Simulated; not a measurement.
# Pt2Si2La, PBE: a self-consistent calculation at fixed positions

Program: an electronic-structure code (development build), plane waves with its own PAW datasets. The cell is a known structure type with other elements put in, at an estimated volume. It was generated, and needn't be a real material.

## Input

Lengths are in Å, energies in eV and positions fractional. Keys for the starting density, mixing and convergence are left out.

```yaml
crystal:
  lattice:
    - [0.0, 4.262468, 0.0]
    - [4.262468, 0.0, 0.0]
    - [2.131234, 2.131234, -5.133934]
  atoms:
    - { symbol: Pt, position: [0.75, 0.25, 0.5] }
    - { symbol: Pt, position: [0.25, 0.75, 0.5] }
    - { symbol: Si, position: [0.375, 0.375, 0.25] }
    - { symbol: Si, position: [0.625, 0.625, 0.75] }
    - { symbol: La, position: [0.0, 0.0, 0.0] }
kpoints:
  mp_grid: { grid: [5, 5, 4], shift: [0.0, 0.0, 0.5] }
magnetization:
  spin_polarized: false
scf:
  occupations: { method: cold, width: 0.0159 }
  lower_state_search: "off"
hamiltonian:
  pseudopotentials: { kind: paw }
  xc: pbe
basis:
  ecutwfc: 420
```

## Result

- Free energy: -32572.8225 eV per cell, -6514.5645 eV per atom (its zero depends on the PAW datasets)
- Energy extrapolated to zero smearing: -32572.8224 eV per cell
- Valence electrons: 55
- k-points at the start of the run: 30
- Spin: not polarised

Electrons near each atom are the smooth valence density's integral over a sphere (radii in Å: Pt 1.40, Si 1.40, La 1.40). The spheres may overlap, only waves up to 11 Å⁻¹ are summed, and the values aren't ionic charges.

| Atom | Electrons |
|---|---|
| Pt 1 | 17.15 |
| Pt 2 | 17.15 |
| Si 3 | 3.64 |
| Si 4 | 3.64 |
| La 5 | 8.21 |

Long-wave Fourier components of the smooth valence density, as its integral over the cell times exp(-iG·r), in electrons:

| h k l | d, Å | Re | Im |
|---|---|---|---|
| 0 0 1 | 5.134 | -22.5 | 0.00 |
| 0 1 0 | 3.937 | 3.16 | 0.00 |
| 0 1 1 | 3.937 | 3.16 | 0.00 |
| 1 0 0 | 3.937 | 3.16 | 0.00 |
| 1 0 1 | 3.937 | 3.16 | 0.00 |
| 1 1 1 | 3.014 | -15.7 | 0.00 |
| 1 -1 0 | 3.014 | -15.7 | 0.00 |
| 0 1 2 | 2.669 | 4.16 | 0.00 |
| 0 1 -1 | 2.669 | 4.16 | 0.00 |
| 1 0 2 | 2.669 | 4.16 | 0.00 |
| 1 0 -1 | 2.669 | 4.16 | 0.00 |
| 1 1 0 | 2.599 | 21.6 | 0.00 |
| 1 1 2 | 2.599 | 21.6 | 0.00 |
| 1 -1 1 | 2.599 | 21.6 | 0.00 |

This state isn't known to be the ground state.
